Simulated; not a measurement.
# KCuF3, a composed functional: a self-consistent calculation at fixed positions

Program: an electronic-structure code (development build), plane waves with its own PAW datasets. The cell is a known structure type with other elements put in, at an estimated volume. It was generated, and needn't be a real material.

## Input

Lengths are in Å, energies in eV and positions fractional. Keys for the starting density, mixing and convergence are left out.

```yaml
crystal:
  lattice:
    - [3.963935, 0.0, 0.0]
    - [0.0, 3.963935, 0.0]
    - [0.0, 0.0, 3.963935]
  atoms:
    - { symbol: K, position: [0.5, 0.5, 0.5], spin: 0.0 }
    - { symbol: Cu, position: [0.0, 0.0, 0.0], spin: 1.0 }
    - { symbol: F, position: [0.5, 0.0, 0.0], spin: 0.0 }
    - { symbol: F, position: [0.0, 0.5, 0.0], spin: 0.0 }
    - { symbol: F, position: [0.0, 0.0, 0.5], spin: 0.0 }
kpoints:
  mp_grid: { grid: [5, 5, 5], shift: [0, 0, 0] }
magnetization:
  spin_polarized: true
scf:
  occupations: { method: fermi_dirac }
hamiltonian:
  pseudopotentials: { kind: paw }
  xc:
    exchange: pbe
    correlation: pbe
    exx: { coeff: 0.436, omega: 0.281 }
basis:
  ecutwfc: 420
```

## Result

- Free energy: -10590.1993 eV per cell, -2118.0399 eV per atom (its zero depends on the PAW datasets)
- Energy extrapolated to zero smearing: -10590.1993 eV per cell
- Valence electrons: 49
- k-points at the start of the run: 10
- Spin: collinear
- Total spin moment of the cell: about 1.0 μB

Electrons near each atom are the smooth valence density's integral over a sphere (radii in Å: K 1.40, Cu 1.40, F 0.96). The spheres may overlap, only waves up to 11 Å⁻¹ are summed, and the values aren't ionic charges. The spin moments are the program's own, from other spheres that don't overlap.

| Atom | Electrons | Spin moment, μB |
|---|---|---|
| K 1 | 7.85 | 0.00 |
| Cu 2 | 18.79 | 0.90 |
| F 3 | 6.82 | 0.01 |
| F 4 | 6.81 | 0.06 |
| F 5 | 6.82 | 0.01 |

Long-wave Fourier components of the smooth valence density, as the integral over the cell of the density times exp(-iG·r), in electrons:

| h k l | d, Å | Re | Im |
|---|---|---|---|
| 0 0 1 | 3.964 | 15.8 | 0.00 |
| 0 1 0 | 3.964 | 15.9 | 0.00 |
| 1 0 0 | 3.964 | 15.8 | 0.00 |
| 0 1 1 | 2.803 | 13.3 | 0.00 |
| 0 1 -1 | 2.803 | 13.3 | 0.00 |
| 1 0 1 | 2.803 | 13.3 | 0.00 |
| 1 0 -1 | 2.803 | 13.3 | 0.00 |
| 1 1 0 | 2.803 | 13.3 | 0.00 |
| 1 -1 0 | 2.803 | 13.3 | 0.00 |
| 1 1 1 | 2.289 | -5.01 | 0.00 |
| 1 1 -1 | 2.289 | -5.01 | 0.00 |
| 1 -1 1 | 2.289 | -5.01 | 0.00 |
| 1 -1 -1 | 2.289 | -5.01 | 0.00 |
| 0 0 2 | 1.982 | 26.1 | 0.00 |

This state isn't known to be the ground state.
